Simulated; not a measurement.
# Nd4Co4As4O3, r2SCAN: a self-consistent calculation at fixed positions

Program: an electronic-structure code (development build), plane waves with its own PAW datasets. The cell is a crystal's, with a point defect. It was generated, and needn't be a real material.

## Input

Lengths are in Å, energies in eV and positions fractional. Keys for the starting density, mixing and convergence are left out.

```yaml
crystal:
  lattice:
    - [4.114181, 4.091296, -0.034583]
    - [-3.952941, 3.929556, 0.077505]
    - [-0.111588, 0.042863, 8.134088]
  atoms:
    - { symbol: Nd, position: [0.2596, 0.004173, 0.145502] }
    - { symbol: Nd, position: [0.764214, 0.495157, 0.133305] }
    - { symbol: Nd, position: [0.74975, 0.981802, 0.881856] }
    - { symbol: Nd, position: [0.246576, 0.494095, 0.858317] }
    - { symbol: Co, position: [0.991581, 0.240633, 0.490436] }
    - { symbol: Co, position: [0.467597, 0.768138, 0.500655] }
    - { symbol: Co, position: [0.514524, 0.236538, 0.498754] }
    - { symbol: Co, position: [0.00076, 0.740712, 0.503593] }
    - { symbol: As, position: [0.232781, 0.021428, 0.651886] }
    - { symbol: As, position: [0.728018, 0.509607, 0.672911] }
    - { symbol: As, position: [0.748094, 0.983609, 0.333364] }
    - { symbol: As, position: [0.252917, 0.490029, 0.33658] }
    - { symbol: O, position: [0.490485, 0.733978, 0.981951] }
    - { symbol: O, position: [0.487568, 0.237755, 0.013614] }
    - { symbol: O, position: [0.022478, 0.770511, 0.00723] }
kpoints:
  mp_grid: { grid: [3, 3, 3], shift: [0.0, 0.5, 0.5] }
magnetization:
  spin_polarized: false
scf:
  occupations: { method: fermi_dirac, width: 0.0608 }
  lower_state_search: standard
hamiltonian:
  pseudopotentials: { kind: paw }
  xc: r2scan
basis:
  ecutwfc: 500
```

## Result

- Free energy: -71074.9439 eV per cell, -4738.3296 eV per atom (its zero depends on the PAW datasets)
- Energy extrapolated to zero smearing: -71074.6065 eV per cell
- Valence electrons: 202
- k-points at the start of the run: 14
- Spin: not polarised

Electrons near each atom are the smooth valence density's integral over a sphere (radii in Å: Nd 1.40, Co 1.39, As 1.40, O 0.95). The spheres may overlap, only waves up to 11 Å⁻¹ are summed, and the values aren't ionic charges.

| Atom | Electrons |
|---|---|
| Nd 1 | 11.67 |
| Nd 2 | 11.54 |
| Nd 3 | 11.68 |
| Nd 4 | 11.59 |
| Co 5 | 16.77 |
| Co 6 | 16.75 |
| Co 7 | 16.74 |
| Co 8 | 16.69 |
| As 9 | 14.38 |
| As 10 | 14.19 |
| As 11 | 14.29 |
| As 12 | 14.26 |
| O 13 | 5.77 |
| O 14 | 5.77 |
| O 15 | 5.78 |

Long-wave Fourier components of the smooth valence density, as its integral over the cell times exp(-iG·r), in electrons:

| h k l | d, Å | Re | Im |
|---|---|---|---|
| 0 0 1 | 8.131 | -44.0 | -2.08 |
| 1 0 0 | 5.802 | -5.50 | -2.63 |
| 0 1 0 | 5.572 | 3.48 | 5.22 |
| 1 0 -1 | 4.749 | -4.95 | 3.75 |
| 1 0 1 | 4.697 | -5.29 | 1.70 |
| 0 1 1 | 4.656 | -5.05 | 3.16 |
| 0 1 -1 | 4.539 | -1.07 | 8.62 |
| 0 0 2 | 4.066 | 46.0 | 0.91 |
| 1 -1 0 | 4.030 | -0.65 | -5.13 |
| 1 1 0 | 4.008 | -0.50 | 5.02 |
| 1 -1 -1 | 3.652 | -9.74 | -7.94 |
| 1 1 1 | 3.611 | 12.9 | 7.61 |
| 1 1 -1 | 3.579 | -16.6 | 3.63 |
| 1 -1 1 | 3.571 | 17.9 | 0.41 |

This state isn't known to be the ground state.
